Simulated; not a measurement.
# Br5Cr2Cs2, PBE: a self-consistent calculation at fixed positions

Program: an electronic-structure code (development build), plane waves with its own PAW datasets. The cell is a crystal's, with a point defect. It was generated, and needn't be a real material.

## Input

Lengths are in Å, energies in eV and positions fractional. Keys for the starting density, mixing and convergence are left out.

```yaml
crystal:
  lattice:
    - [3.715394, 6.450374, -0.100565]
    - [-3.769887, 6.481835, -0.075906]
    - [-0.021142, -0.087357, 6.607594]
  atoms:
    - { symbol: Br, position: [0.187056, 0.707403, 0.232587] }
    - { symbol: Br, position: [0.335593, 0.81853, 0.778587] }
    - { symbol: Br, position: [0.187959, 0.124183, 0.25908] }
    - { symbol: Br, position: [0.627029, 0.180074, 0.227778] }
    - { symbol: Br, position: [0.819691, 0.831228, 0.762463] }
    - { symbol: Cr, position: [0.001341, 0.024694, 0.015177] }
    - { symbol: Cr, position: [0.973046, 0.071777, 0.472782] }
    - { symbol: Cs, position: [0.315287, 0.358085, 0.763998] }
    - { symbol: Cs, position: [0.615539, 0.695029, 0.272966] }
kpoints:
  mp_grid: { grid: [3, 3, 3], shift: [0.0, 0.5, 0.5] }
magnetization:
  spin_polarized: false
scf:
  occupations: { method: fermi_dirac }
  lower_state_search: "off"
hamiltonian:
  pseudopotentials: { kind: paw }
  xc: pbe
basis:
  ecutwfc: 420
```

## Result

- Free energy: -32015.8920 eV per cell, -3557.3213 eV per atom (its zero depends on the PAW datasets)
- Energy extrapolated to zero smearing: -32015.5991 eV per cell
- Valence electrons: 81
- k-points at the start of the run: 14
- Spin: not polarised

Electrons near each atom are the smooth valence density's integral over a sphere (radii in Å: Br 1.40, Cr 1.40, Cs 1.40). The spheres may overlap, only waves up to 11 Å⁻¹ are summed, and the values aren't ionic charges.

| Atom | Electrons |
|---|---|
| Br 1 | 6.12 |
| Br 2 | 6.05 |
| Br 3 | 6.24 |
| Br 4 | 6.05 |
| Br 5 | 6.03 |
| Cr 6 | 12.98 |
| Cr 7 | 12.91 |
| Cs 8 | 6.68 |
| Cs 9 | 6.71 |

Long-wave Fourier components of the smooth valence density, as its integral over the cell times exp(-iG·r), in electrons:

| h k l | d, Å | Re | Im |
|---|---|---|---|
| 0 0 1 | 6.606 | 2.41 | -9.12 |
| 0 1 0 | 6.502 | 27.6 | 0.53 |
| 1 1 0 | 6.464 | 23.1 | -2.15 |
| 1 0 0 | 6.454 | 17.1 | -5.99 |
| 1 1 -1 | 4.684 | 9.09 | 10.7 |
| 1 0 -1 | 4.661 | -3.08 | -1.21 |
| 0 1 -1 | 4.652 | 5.10 | 7.53 |
| 0 1 1 | 4.616 | -1.91 | -0.89 |
| 1 0 1 | 4.573 | 3.01 | -5.04 |
| 1 1 1 | 4.559 | -5.87 | -4.07 |
| 1 2 0 | 3.749 | 23.4 | -10.1 |
| 1 -1 0 | 3.743 | 22.8 | 8.27 |
| 2 1 0 | 3.721 | 16.8 | -5.41 |
| 0 0 2 | 3.303 | -4.53 | 3.56 |

This state isn't known to be the ground state.
